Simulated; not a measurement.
# Dy4Pb2Pd4, PBE: a self-consistent calculation at fixed positions

Program: an electronic-structure code (development build), plane waves with its own PAW datasets. The cell is disordered. It was generated, and needn't be a real material.

## Input

Lengths are in Å, energies in eV and positions fractional. Keys for the starting density, mixing and convergence are left out.

```yaml
crystal:
  lattice:
    - [5.683092, 0.767321, -0.805622]
    - [-0.661877, 6.683955, -0.147096]
    - [0.737538, 0.466121, 6.169165]
  atoms:
    - { symbol: Dy, position: [0.608286, 0.266705, 0.852365] }
    - { symbol: Dy, position: [0.623701, 0.537077, 0.412229] }
    - { symbol: Dy, position: [0.961004, 0.849966, 0.19187] }
    - { symbol: Dy, position: [0.461482, 0.816249, 0.969681] }
    - { symbol: Pb, position: [0.420907, 0.956686, 0.494302] }
    - { symbol: Pb, position: [0.038464, 0.175508, 0.605952] }
    - { symbol: Pd, position: [0.084461, 0.228482, 0.021818] }
    - { symbol: Pd, position: [0.14257, 0.462289, 0.33354] }
    - { symbol: Pd, position: [0.896137, 0.809828, 0.659144] }
    - { symbol: Pd, position: [0.189774, 0.519835, 0.765532] }
kpoints:
  mp_grid: { grid: [3, 3, 3], shift: [0.5, 0.0, 0.5] }
magnetization:
  spin_polarized: false
scf:
  occupations: { method: fermi_dirac }
  lower_state_search: "off"
hamiltonian:
  pseudopotentials: { kind: paw }
  xc: pbe
basis:
  ecutwfc: 420
```

## Result

- Free energy: -94113.4534 eV per cell, -9411.3453 eV per atom (its zero depends on the PAW datasets)
- Energy extrapolated to zero smearing: -94111.9110 eV per cell
- Valence electrons: 180
- k-points at the start of the run: 14
- Spin: not polarised

Electrons near each atom are the smooth valence density's integral over a sphere (radii in Å: Dy 1.40, Pb 1.40, Pd 1.40). The spheres may overlap, only waves up to 11 Å⁻¹ are summed, and the values aren't ionic charges.

| Atom | Electrons |
|---|---|
| Dy 1 | 17.94 |
| Dy 2 | 17.95 |
| Dy 3 | 17.97 |
| Dy 4 | 17.96 |
| Pb 5 | 12.19 |
| Pb 6 | 12.34 |
| Pd 7 | 17.38 |
| Pd 8 | 17.34 |
| Pd 9 | 17.32 |
| Pd 10 | 17.34 |

Long-wave Fourier components of the smooth valence density, as its integral over the cell times exp(-iG·r), in electrons:

| h k l | d, Å | Re | Im |
|---|---|---|---|
| 0 1 0 | 6.708 | -8.39 | 6.83 |
| 0 0 1 | 6.225 | -1.37 | 12.2 |
| 1 0 0 | 5.786 | 17.6 | -11.0 |
| 0 1 1 | 4.660 | 24.4 | -5.44 |
| 0 1 -1 | 4.471 | 1.73 | -13.2 |
| 1 1 0 | 4.468 | -7.44 | 3.52 |
| 1 -1 0 | 4.300 | 12.1 | 16.4 |
| 1 0 -1 | 4.266 | -2.40 | 2.27 |
| 1 0 1 | 4.210 | -5.23 | -15.6 |
| 1 1 1 | 3.660 | -6.76 | 2.05 |
| 1 1 -1 | 3.600 | 18.1 | -5.19 |
| 1 -1 -1 | 3.600 | -8.14 | 26.2 |
| 1 -1 1 | 3.479 | -14.3 | -0.81 |
| 0 2 0 | 3.354 | -10.2 | 25.1 |

This state isn't known to be the ground state.
